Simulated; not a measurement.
# Se3SHgIn2, r2SCAN with spin-orbit coupling: a self-consistent calculation at fixed positions

Program: an electronic-structure code (development build), plane waves with its own PAW datasets. The cell is a crystal's, with a point defect. It was generated, and needn't be a real material.

## Input

Lengths are in Å, energies in eV and positions fractional. Keys for the starting density, mixing and convergence are left out.

```yaml
crystal:
  lattice:
    - [-0.149556, 5.735916, 0.065045]
    - [5.769405, -0.149556, 0.036184]
    - [2.772887, 2.726601, -5.764465]
  atoms:
    - { symbol: Se, position: [0.352926, 0.410585, 0.730652] }
    - { symbol: Se, position: [0.601416, 0.116543, 0.240451] }
    - { symbol: Se, position: [0.904001, 0.850174, 0.745106] }
    - { symbol: S, position: [0.108478, 0.648995, 0.280846] }
    - { symbol: Hg, position: [0.017044, 0.976493, 0.020407] }
    - { symbol: In, position: [0.742538, 0.249994, 0.507188] }
    - { symbol: In, position: [0.494099, 0.488143, 0.01156] }
kpoints:
  mp_grid: { grid: [4, 4, 3], shift: [0.0, 0.0, 0.5] }
magnetization:
  noncollinear: true
  spin_orbit: true
scf:
  occupations: { method: fermi_dirac, width: 0.0162 }
hamiltonian:
  pseudopotentials: { kind: paw_fr }
  xc: r2scan
basis:
  ecutwfc: 500
```

## Result

- Free energy: -42340.7859 eV per cell, -6048.6837 eV per atom (its zero depends on the PAW datasets)
- Energy extrapolated to zero smearing: -42340.7859 eV per cell
- Valence electrons: 100
- k-points at the start of the run: 26
- Spin: spinor wavefunctions, with every site's spin moment under 0.01 μB

Electrons near each atom are the smooth valence density's integral over a sphere (radii in Å: Se 1.40, S 1.32, Hg 1.40, In 1.40). The spheres may overlap, only waves up to 11 Å⁻¹ are summed, and the values aren't ionic charges.

| Atom | Electrons |
|---|---|
| Se 1 | 15.06 |
| Se 2 | 15.14 |
| Se 3 | 15.05 |
| S 4 | 5.36 |
| Hg 5 | 18.78 |
| In 6 | 11.39 |
| In 7 | 11.52 |

Long-wave Fourier components of the smooth valence density, as its integral over the cell times exp(-iG·r), in electrons:

| h k l | d, Å | Re | Im |
|---|---|---|---|
| 0 0 1 | 5.814 | 14.9 | 6.91 |
| 0 1 0 | 5.192 | 10.2 | -10.4 |
| 1 0 0 | 5.187 | 1.28 | 10.3 |
| 0 1 1 | 5.136 | -0.36 | -1.23 |
| 1 0 1 | 5.092 | 13.7 | -0.91 |
| 1 -1 0 | 4.173 | 22.4 | -6.64 |
| 1 1 1 | 3.961 | 5.45 | 0.86 |
| 1 -1 -1 | 3.402 | 30.6 | -37.8 |
| 1 -1 1 | 3.379 | 25.2 | 30.4 |
| 1 1 0 | 3.313 | 28.8 | 39.4 |
| 1 0 -1 | 3.245 | -1.90 | -16.2 |
| 0 1 -1 | 3.236 | 14.8 | 19.4 |
| 1 1 2 | 3.235 | 33.5 | -39.7 |
| 0 1 2 | 3.196 | -2.35 | -6.28 |

This state isn't known to be the ground state.
